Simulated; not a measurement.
# Ce8Sb4, r2SCAN: a self-consistent calculation at fixed positions

Program: an electronic-structure code (development build), plane waves with its own PAW datasets. The cell is strained, with displaced atoms. It was generated, and needn't be a real material.

## Input

Lengths are in Å, energies in eV and positions fractional. Keys for the starting density, mixing and convergence are left out.

```yaml
crystal:
  lattice:
    - [-0.126365, 8.93322, -0.24094]
    - [4.816201, -0.063182, -0.066077]
    - [2.506545, 2.438791, -9.096766]
  atoms:
    - { symbol: Ce, position: [0.246724, 0.92491, 0.03395] }
    - { symbol: Ce, position: [0.755954, 0.042037, 0.951466] }
    - { symbol: Ce, position: [0.005379, 0.456004, 0.021104] }
    - { symbol: Ce, position: [0.483256, 0.475093, 0.993457] }
    - { symbol: Ce, position: [0.102274, 0.205679, 0.587257] }
    - { symbol: Ce, position: [0.577585, 0.161662, 0.666061] }
    - { symbol: Ce, position: [0.401309, 0.829964, 0.357021] }
    - { symbol: Ce, position: [0.937583, 0.853061, 0.348518] }
    - { symbol: Sb, position: [0.182717, 0.409679, 0.248963] }
    - { symbol: Sb, position: [0.687845, 0.355499, 0.277011] }
    - { symbol: Sb, position: [0.340526, 0.611478, 0.698541] }
    - { symbol: Sb, position: [0.81691, 0.603638, 0.757692] }
kpoints:
  mp_grid: { grid: [2, 4, 2], shift: [0.5, 0.0, 0.5] }
magnetization:
  spin_polarized: false
scf:
  occupations: { method: fermi_dirac }
  lower_state_search: standard
hamiltonian:
  pseudopotentials: { kind: paw }
  xc: r2scan
basis:
  ecutwfc: 500
```

## Result

- Free energy: -78720.7211 eV per cell, -6560.0601 eV per atom (its zero depends on the PAW datasets)
- Energy extrapolated to zero smearing: -78719.9024 eV per cell
- Valence electrons: 156
- k-points at the start of the run: 8
- Spin: not polarised

Electrons near each atom are the smooth valence density's integral over a sphere (radii in Å: Ce 1.40, Sb 1.40). The spheres may overlap, only waves up to 11 Å⁻¹ are summed, and the values aren't ionic charges.

| Atom | Electrons |
|---|---|
| Ce 1 | 9.59 |
| Ce 2 | 9.46 |
| Ce 3 | 9.43 |
| Ce 4 | 9.47 |
| Ce 5 | 9.24 |
| Ce 6 | 9.26 |
| Ce 7 | 9.25 |
| Ce 8 | 9.27 |
| Sb 9 | 13.47 |
| Sb 10 | 13.16 |
| Sb 11 | 13.23 |
| Sb 12 | 13.31 |

Long-wave Fourier components of the smooth valence density, as its integral over the cell times exp(-iG·r), in electrons:

| h k l | d, Å | Re | Im |
|---|---|---|---|
| 0 0 1 | 8.991 | 8.57 | -2.85 |
| 1 0 0 | 8.552 | -0.47 | -3.82 |
| 1 0 1 | 7.349 | -7.72 | -3.67 |
| 1 0 -1 | 5.458 | 9.33 | 11.4 |
| 0 1 1 | 4.684 | -15.3 | -1.96 |
| 0 1 0 | 4.616 | -21.7 | -3.70 |
| 1 0 2 | 4.560 | -12.8 | -6.82 |
| 0 0 2 | 4.495 | -20.0 | -1.14 |
| 2 0 1 | 4.385 | -22.3 | 2.13 |
| 2 0 0 | 4.276 | -14.4 | 2.53 |
| 1 -1 0 | 4.257 | -8.23 | 4.10 |
| 1 1 1 | 4.183 | -0.44 | -1.51 |
| 1 -1 -1 | 4.037 | -2.89 | -5.81 |
| 1 1 0 | 3.892 | 7.08 | 2.00 |

This state isn't known to be the ground state.
